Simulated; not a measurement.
# Ca2Mo2O8, a composed functional: a self-consistent calculation at fixed positions

Program: an electronic-structure code (development build), plane waves with its own PAW datasets. The cell is a slab in vacuum. It was generated, and needn't be a real material.

## Input

Lengths are in Å, energies in eV and positions fractional. Keys for the starting density, mixing and convergence are left out.

```yaml
crystal:
  lattice:
    - [7.643496, 0.0, 0.0]
    - [0.134264, -6.581105, 0.0]
    - [0.0, 0.0, 19.66092795]
  atoms:
    - { symbol: Ca, position: [0.944461, 0.703469, 0.44069178] }
    - { symbol: Ca, position: [0.202973, 0.209945, 0.44240082] }
    - { symbol: Mo, position: [0.451011, 0.718038, 0.43638995] }
    - { symbol: Mo, position: [0.692155, 0.206887, 0.44380046] }
    - { symbol: O, position: [0.139978, 0.328515, 0.55797974] }
    - { symbol: O, position: [0.151, 0.908001, 0.51180828] }
    - { symbol: O, position: [0.248976, 0.558624, 0.43232954] }
    - { symbol: O, position: [0.743906, 0.971789, 0.4782761] }
    - { symbol: O, position: [0.503252, 0.298547, 0.48364084] }
    - { symbol: O, position: [0.506997, 0.725056, 0.53204296] }
    - { symbol: O, position: [0.883735, 0.370257, 0.45331709] }
    - { symbol: O, position: [0.892866, 0.650257, 0.56767046] }
kpoints:
  mp_grid: { grid: [3, 3, 1], shift: [0.5, 0.5, 0.0] }
magnetization:
  spin_polarized: false
scf:
  occupations: { method: fermi_dirac }
  lower_state_search: "off"
hamiltonian:
  pseudopotentials: { kind: paw }
  xc: { exchange: { rpbe: 0.25, rpw86: 0.75 }, correlation: pbe }
efield:
  axis: 3
  dipole_correction: true
  amplitude: -0.28
basis:
  ecutwfc: 420
```

## Result

- Free energy: -18206.2804 eV per cell, -1517.1900 eV per atom (its zero depends on the PAW datasets)
- Energy extrapolated to zero smearing: -18206.0214 eV per cell
- Valence electrons: 96
- k-points at the start of the run: 5
- Spin: not polarised

Electrons near each atom are the smooth valence density's integral over a sphere (radii in Å: Ca 1.40, Mo 1.40, O 0.95). The spheres may overlap, only waves up to 11 Å⁻¹ are summed, and the values aren't ionic charges.

| Atom | Electrons |
|---|---|
| Ca 1 | 8.43 |
| Ca 2 | 8.41 |
| Mo 3 | 12.56 |
| Mo 4 | 13.83 |
| O 5 | 5.16 |
| O 6 | 5.28 |
| O 7 | 5.62 |
| O 8 | 5.70 |
| O 9 | 5.67 |
| O 10 | 5.36 |
| O 11 | 5.66 |
| O 12 | 5.13 |

Long-wave Fourier components of the smooth valence density, as its integral over the cell times exp(-iG·r), in electrons:

| h k l | d, Å | Re | Im |
|---|---|---|---|
| 0 0 1 | 19.661 | -89.6 | -16.0 |
| 0 0 2 | 9.831 | 72.2 | 28.5 |
| 1 0 0 | 7.642 | -1.34 | 1.02 |
| 1 0 1 | 7.123 | 2.11 | 2.88 |
| 1 0 -1 | 7.123 | 0.74 | -5.16 |
| 0 1 0 | 6.581 | -7.04 | 1.89 |
| 0 0 3 | 6.554 | -48.2 | -35.1 |
| 0 1 1 | 6.241 | 4.20 | -0.94 |
| 0 1 -1 | 6.241 | 7.58 | -2.04 |
| 1 0 2 | 6.033 | -3.30 | -5.37 |
| 1 0 -2 | 6.033 | -0.24 | 8.34 |
| 0 1 2 | 5.469 | 0.67 | -0.57 |
| 0 1 -2 | 5.469 | -6.11 | 1.41 |
| 1 1 0 | 5.038 | 0.44 | 2.31 |

This state isn't known to be the ground state.
